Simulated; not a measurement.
# As4Nb5Pd4, PBE: a self-consistent calculation at fixed positions

Program: an electronic-structure code (development build), plane waves with its own PAW datasets. The cell matches entry 1536211 of the Crystallography Open Database, at 1.028 times its volume per atom.

## Input

Lengths are in Å, energies in eV and positions fractional. Keys for the starting density, mixing and convergence are left out.

```yaml
crystal:
  lattice:
    - [0.0, 0.0, 3.822364]
    - [5.271901, -5.271901, 1.911182]
    - [5.271901, 5.271901, -1.911182]
  atoms:
    - { symbol: As, position: [0.24482, 0.82177, 0.31141] }
    - { symbol: As, position: [0.06659, 0.68859, 0.82177] }
    - { symbol: As, position: [0.75518, 0.17823, 0.68859] }
    - { symbol: As, position: [0.93341, 0.31141, 0.17823] }
    - { symbol: Nb, position: [0.38055, 0.92917, 0.69027] }
    - { symbol: Nb, position: [0.30972, 0.30973, 0.92917] }
    - { symbol: Nb, position: [0.61945, 0.07083, 0.30973] }
    - { symbol: Nb, position: [0.69028, 0.69027, 0.07083] }
    - { symbol: Pd, position: [0.11028, 0.29519, 0.51575] }
    - { symbol: Pd, position: [0.40547, 0.48425, 0.29519] }
    - { symbol: Pd, position: [0.88972, 0.70481, 0.48425] }
    - { symbol: Pd, position: [0.59453, 0.51575, 0.70481] }
    - { symbol: Nb, position: [0.0, 0.0, 0.0] }
kpoints:
  mp_grid: { grid: [5, 3, 3], shift: [0.5, 0.0, 0.0] }
magnetization:
  spin_polarized: false
scf:
  occupations: { method: fermi_dirac }
  lower_state_search: "off"
hamiltonian:
  pseudopotentials: { kind: paw }
  xc: pbe
basis:
  ecutwfc: 420
```

## Result

- Free energy: -70084.0966 eV per cell, -5391.0844 eV per atom (its zero depends on the PAW datasets)
- Energy extrapolated to zero smearing: -70083.9856 eV per cell
- Valence electrons: 197
- k-points at the start of the run: 23
- Spin: not polarised

Electrons near each atom are the smooth valence density's integral over a sphere (radii in Å: As 1.40, Nb 1.40, Pd 1.40). The spheres may overlap, only waves up to 11 Å⁻¹ are summed, and the values aren't ionic charges.

| Atom | Electrons |
|---|---|
| As 1 | 14.59 |
| As 2 | 14.59 |
| As 3 | 14.59 |
| As 4 | 14.59 |
| Nb 5 | 11.27 |
| Nb 6 | 11.27 |
| Nb 7 | 11.27 |
| Nb 8 | 11.27 |
| Pd 9 | 17.54 |
| Pd 10 | 17.54 |
| Pd 11 | 17.54 |
| Pd 12 | 17.54 |
| Nb 13 | 11.44 |

Long-wave Fourier components of the smooth valence density, as its integral over the cell times exp(-iG·r), in electrons:

| h k l | d, Å | Re | Im |
|---|---|---|---|
| 0 0 1 | 7.456 | -16.9 | 0.00 |
| 0 1 0 | 7.456 | -16.9 | 0.00 |
| 0 1 -1 | 5.272 | 5.59 | 0.00 |
| 0 1 1 | 5.272 | 5.59 | 0.00 |
| 0 0 2 | 3.728 | -19.9 | 0.00 |
| 0 2 0 | 3.728 | -19.9 | 0.00 |
| 1 0 0 | 3.594 | 9.88 | 0.00 |
| 1 0 -1 | 3.594 | 9.88 | 0.00 |
| 1 1 0 | 3.594 | 9.88 | 0.00 |
| 1 1 -1 | 3.594 | 9.88 | 0.00 |
| 0 1 -2 | 3.334 | 23.8 | 0.00 |
| 0 2 -1 | 3.334 | -10.5 | 0.00 |
| 0 1 2 | 3.334 | -10.5 | 0.00 |
| 0 2 1 | 3.334 | 23.8 | 0.00 |

This state isn't known to be the ground state.
